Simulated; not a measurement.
# B2, a composed functional: a self-consistent calculation at fixed positions

Program: an electronic-structure code (development build), plane waves with its own PAW datasets. The system is an isolated atom, molecule or cluster in a periodic box.

## Input

Lengths are in Å, energies in eV and positions fractional. Keys for the starting density, mixing and convergence are left out.

```yaml
crystal:
  lattice:
    - [10.879038, 0.0, 0.0]
    - [0.0, 10.897867, 0.0]
    - [0.0, 0.0, 10.535617]
  atoms:
    - { symbol: B, position: [0.192838, 0.524737, 0.641559] }
    - { symbol: B, position: [0.360384, 0.502317, 0.575494] }
kpoints:
  mp_grid: { grid: [1, 1, 1], shift: [0.0, 0.0, 0.0] }
magnetization:
  spin_polarized: false
scf:
  occupations: { method: fermi_dirac, width: 0.0383 }
  lower_state_search: "off"
hamiltonian:
  pseudopotentials: { kind: paw }
  xc: { exchange: r2scan, correlation: pbe }
basis:
  ecutwfc: 500
```

## Result

- Free energy: -302.2117 eV per cell, -151.1059 eV per atom (its zero depends on the PAW datasets)
- Energy extrapolated to zero smearing: -302.1590 eV per cell
- Valence electrons: 6
- k-points at the start of the run: 1
- Spin: not polarised

Electrons near each atom are the smooth valence density's integral over a sphere (radii in Å: B 1.15). The spheres may overlap, only waves up to 11 Å⁻¹ are summed, and the values aren't ionic charges.

| Atom | Electrons |
|---|---|
| B 1 | 2.06 |
| B 2 | 2.06 |

Long-wave Fourier components of the smooth valence density, as its integral over the cell times exp(-iG·r), in electrons:

| h k l | d, Å | Re | Im |
|---|---|---|---|
| 0 1 0 | 10.898 | -5.56 | 0.47 |
| 1 0 0 | 10.879 | -0.78 | -4.62 |
| 0 0 1 | 10.536 | -4.21 | 3.41 |
| 1 1 0 | 7.699 | 1.14 | 4.41 |
| 1 -1 0 | 7.699 | 0.34 | 4.17 |
| 0 1 1 | 7.575 | 3.50 | -3.38 |
| 0 1 -1 | 7.575 | 4.32 | 2.94 |
| 1 0 1 | 7.568 | 3.64 | 3.21 |
| 1 0 -1 | 7.568 | -1.79 | 3.16 |
| 1 1 1 | 6.216 | -3.66 | -2.70 |
| 1 1 -1 | 6.216 | 1.54 | -3.36 |
| 1 -1 1 | 6.216 | -3.12 | -3.26 |
| 1 -1 -1 | 6.216 | 1.74 | -2.55 |
| 0 2 0 | 5.449 | 4.46 | -0.77 |

This state isn't known to be the ground state.
